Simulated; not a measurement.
# Gd2Se4, PBE: a self-consistent calculation at fixed positions

Program: an electronic-structure code (development build), plane waves with its own PAW datasets. The cell is a known structure type with other elements put in, at an estimated volume. It was generated, and needn't be a real material.

## Input

Lengths are in Å, energies in eV and positions fractional. Keys for the starting density, mixing and convergence are left out.

```yaml
crystal:
  lattice:
    - [0.0, 4.148294, 4.148294]
    - [4.148294, 0.0, 4.148294]
    - [4.148294, 4.148294, 0.0]
  atoms:
    - { symbol: Gd, position: [0.0, 0.0, 0.0] }
    - { symbol: Gd, position: [0.25, 0.25, 0.25] }
    - { symbol: Se, position: [0.625, 0.625, 0.625] }
    - { symbol: Se, position: [0.125, 0.625, 0.625] }
    - { symbol: Se, position: [0.625, 0.625, 0.125] }
    - { symbol: Se, position: [0.625, 0.125, 0.625] }
kpoints:
  mp_grid: { grid: [4, 4, 4], shift: [0.0, 0.0, 0.0] }
magnetization:
  spin_polarized: false
scf:
  occupations: { method: fermi_dirac }
  lower_state_search: "off"
hamiltonian:
  pseudopotentials: { kind: paw }
  xc: pbe
basis:
  ecutwfc: 420
```

## Result

- Free energy: -40529.6541 eV per cell, -6754.9423 eV per atom (its zero depends on the PAW datasets)
- Energy extrapolated to zero smearing: -40528.7923 eV per cell
- Valence electrons: 100
- k-points at the start of the run: 8
- Spin: not polarised

Electrons near each atom are the smooth valence density's integral over a sphere (radii in Å: Gd 1.40, Se 1.40). The spheres may overlap, only waves up to 11 Å⁻¹ are summed, and the values aren't ionic charges.

| Atom | Electrons |
|---|---|
| Gd 1 | 15.80 |
| Gd 2 | 15.80 |
| Se 3 | 14.90 |
| Se 4 | 14.90 |
| Se 5 | 14.90 |
| Se 6 | 14.90 |

Long-wave Fourier components of the smooth valence density, as its integral over the cell times exp(-iG·r), in electrons:

| h k l | d, Å | Re | Im |
|---|---|---|---|
| 0 0 1 | 4.790 | -5.09 | 5.09 |
| 0 1 0 | 4.790 | -5.09 | 5.09 |
| 1 0 0 | 4.790 | -5.09 | 5.09 |
| 1 1 1 | 4.790 | -5.09 | -5.09 |
| 0 1 -1 | 2.933 | 20.6 | 0.00 |
| 1 0 -1 | 2.933 | 20.6 | 0.00 |
| 1 1 2 | 2.933 | 20.6 | 0.00 |
| 1 2 1 | 2.933 | 20.6 | 0.00 |
| 1 -1 0 | 2.933 | 20.6 | 0.00 |
| 2 1 1 | 2.933 | 20.6 | 0.00 |
| 0 1 2 | 2.502 | 22.5 | 22.5 |
| 0 2 1 | 2.502 | 22.5 | 22.5 |
| 1 0 2 | 2.502 | 22.5 | 22.5 |
| 1 1 -1 | 2.502 | 22.5 | -22.5 |

This state isn't known to be the ground state.
